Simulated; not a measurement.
# Na2Ge2Au2, PBE: a self-consistent calculation at fixed positions

Program: an electronic-structure code (development build), plane waves with its own PAW datasets. The cell is strained, with displaced atoms. It was generated, and needn't be a real material.

## Input

Lengths are in Å, energies in eV and positions fractional. Keys for the starting density, mixing and convergence are left out.

```yaml
crystal:
  lattice:
    - [-2.222162, 3.719933, 3.738277]
    - [4.648514, 0.024381, 0.096463]
    - [2.262069, 3.626724, -3.625262]
  atoms:
    - { symbol: Na, position: [0.568266, 0.604843, 0.395802] }
    - { symbol: Na, position: [0.225943, 0.731912, 0.793653] }
    - { symbol: Ge, position: [0.655245, 0.311173, 0.991391] }
    - { symbol: Ge, position: [0.995163, 0.334311, 0.361979] }
    - { symbol: Au, position: [0.243067, 0.987138, 0.216808] }
    - { symbol: Au, position: [0.802834, 0.005771, 0.798357] }
kpoints:
  mp_grid: { grid: [4, 5, 4], shift: [0.5, 0.5, 0.0] }
magnetization:
  spin_polarized: false
scf:
  occupations: { method: fermi_dirac, width: 0.0623 }
  lower_state_search: "off"
hamiltonian:
  pseudopotentials: { kind: paw }
  xc: pbe
basis:
  ecutwfc: 420
```

## Result

- Free energy: -37863.0360 eV per cell, -6310.5060 eV per atom (its zero depends on the PAW datasets)
- Energy extrapolated to zero smearing: -37863.0259 eV per cell
- Valence electrons: 84
- k-points at the start of the run: 40
- Spin: not polarised

Electrons near each atom are the smooth valence density's integral over a sphere (radii in Å: Na 1.40, Ge 1.40, Au 1.40). The spheres may overlap, only waves up to 11 Å⁻¹ are summed, and the values aren't ionic charges.

| Atom | Electrons |
|---|---|
| Na 1 | 8.35 |
| Na 2 | 8.30 |
| Ge 3 | 12.98 |
| Ge 4 | 12.88 |
| Au 5 | 17.87 |
| Au 6 | 17.88 |

Long-wave Fourier components of the smooth valence density, as its integral over the cell times exp(-iG·r), in electrons:

| h k l | d, Å | Re | Im |
|---|---|---|---|
| 1 0 0 | 5.313 | 5.29 | 5.05 |
| 0 0 1 | 5.152 | 8.23 | -6.18 |
| 0 1 0 | 4.019 | 12.2 | -7.42 |
| 0 1 1 | 3.943 | 1.63 | 0.88 |
| 1 -1 0 | 3.909 | -8.60 | 0.97 |
| 1 -1 -1 | 3.869 | 8.95 | -12.6 |
| 1 0 -1 | 3.726 | 11.4 | 5.21 |
| 1 0 1 | 3.672 | -23.3 | 5.60 |
| 1 1 0 | 2.782 | 19.1 | -10.8 |
| 1 1 1 | 2.745 | -18.7 | 23.1 |
| 0 1 -1 | 2.724 | 16.7 | -10.1 |
| 1 -1 1 | 2.678 | -20.1 | -15.9 |
| 2 -1 0 | 2.674 | -22.3 | 21.0 |
| 2 -1 -1 | 2.671 | 17.5 | -11.3 |

This state isn't known to be the ground state.
